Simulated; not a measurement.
# Cs3AlF6, a composed functional: a self-consistent calculation at fixed positions

Program: an electronic-structure code (development build), plane waves with its own PAW datasets. The cell is strained, with displaced atoms. It was generated, and needn't be a real material.

## Input

Lengths are in Å, energies in eV and positions fractional. Keys for the starting density, mixing and convergence are left out.

```yaml
crystal:
  lattice:
    - [-0.115561, 4.844302, 4.809698]
    - [4.667121, 0.02497, 4.669167]
    - [4.73551, 4.77216, -0.043419]
  atoms:
    - { symbol: Cs, position: [0.761193, 0.741133, 0.760513] }
    - { symbol: Cs, position: [0.265864, 0.239963, 0.267343] }
    - { symbol: Cs, position: [0.995765, 0.014847, 0.000109] }
    - { symbol: Al, position: [0.485788, 0.511603, 0.507479] }
    - { symbol: F, position: [0.314042, 0.689775, 0.694325] }
    - { symbol: F, position: [0.694924, 0.300989, 0.680882] }
    - { symbol: F, position: [0.697963, 0.301966, 0.310024] }
    - { symbol: F, position: [0.298701, 0.709101, 0.30744] }
    - { symbol: F, position: [0.722645, 0.684847, 0.305278] }
    - { symbol: F, position: [0.32068, 0.30246, 0.682561] }
kpoints:
  mp_grid: { grid: [3, 4, 3], shift: [0.0, 0.5, 0.5] }
magnetization:
  spin_polarized: false
scf:
  occupations: { method: fermi_dirac }
  lower_state_search: "off"
hamiltonian:
  pseudopotentials: { kind: paw }
  xc: { exchange: r2scan, correlation: pbe }
basis:
  ecutwfc: 500
```

## Result

- Free energy: -22471.4536 eV per cell, -2247.1454 eV per atom (its zero depends on the PAW datasets)
- Energy extrapolated to zero smearing: -22471.4536 eV per cell
- Valence electrons: 72
- k-points at the start of the run: 18
- Spin: not polarised

Electrons near each atom are the smooth valence density's integral over a sphere (radii in Å: Cs 1.40, Al 1.40, F 0.96). The spheres may overlap, only waves up to 11 Å⁻¹ are summed, and the values aren't ionic charges.

| Atom | Electrons |
|---|---|
| Cs 1 | 6.68 |
| Cs 2 | 6.68 |
| Cs 3 | 6.72 |
| Al 4 | 4.17 |
| F 5 | 6.81 |
| F 6 | 6.79 |
| F 7 | 6.77 |
| F 8 | 6.78 |
| F 9 | 6.76 |
| F 10 | 6.81 |

Long-wave Fourier components of the smooth valence density, as its integral over the cell times exp(-iG·r), in electrons:

| h k l | d, Å | Re | Im |
|---|---|---|---|
| 1 0 0 | 5.636 | -8.61 | 0.78 |
| 0 0 1 | 5.525 | -10.6 | -0.26 |
| 1 1 1 | 5.457 | -9.08 | -0.21 |
| 0 1 0 | 5.419 | -8.61 | -0.71 |
| 1 0 1 | 4.795 | 12.2 | -0.41 |
| 1 1 0 | 4.758 | 11.8 | 0.61 |
| 0 1 1 | 4.756 | 11.9 | 0.62 |
| 1 0 -1 | 3.430 | 5.94 | 1.81 |
| 2 1 1 | 3.412 | 5.34 | -0.84 |
| 1 -1 0 | 3.393 | 4.71 | -2.56 |
| 1 1 2 | 3.361 | 6.32 | -2.14 |
| 0 1 -1 | 3.344 | 5.47 | 1.81 |
| 1 2 1 | 3.301 | 4.57 | -0.91 |
| 2 0 1 | 2.921 | 5.98 | 1.69 |

This state isn't known to be the ground state.
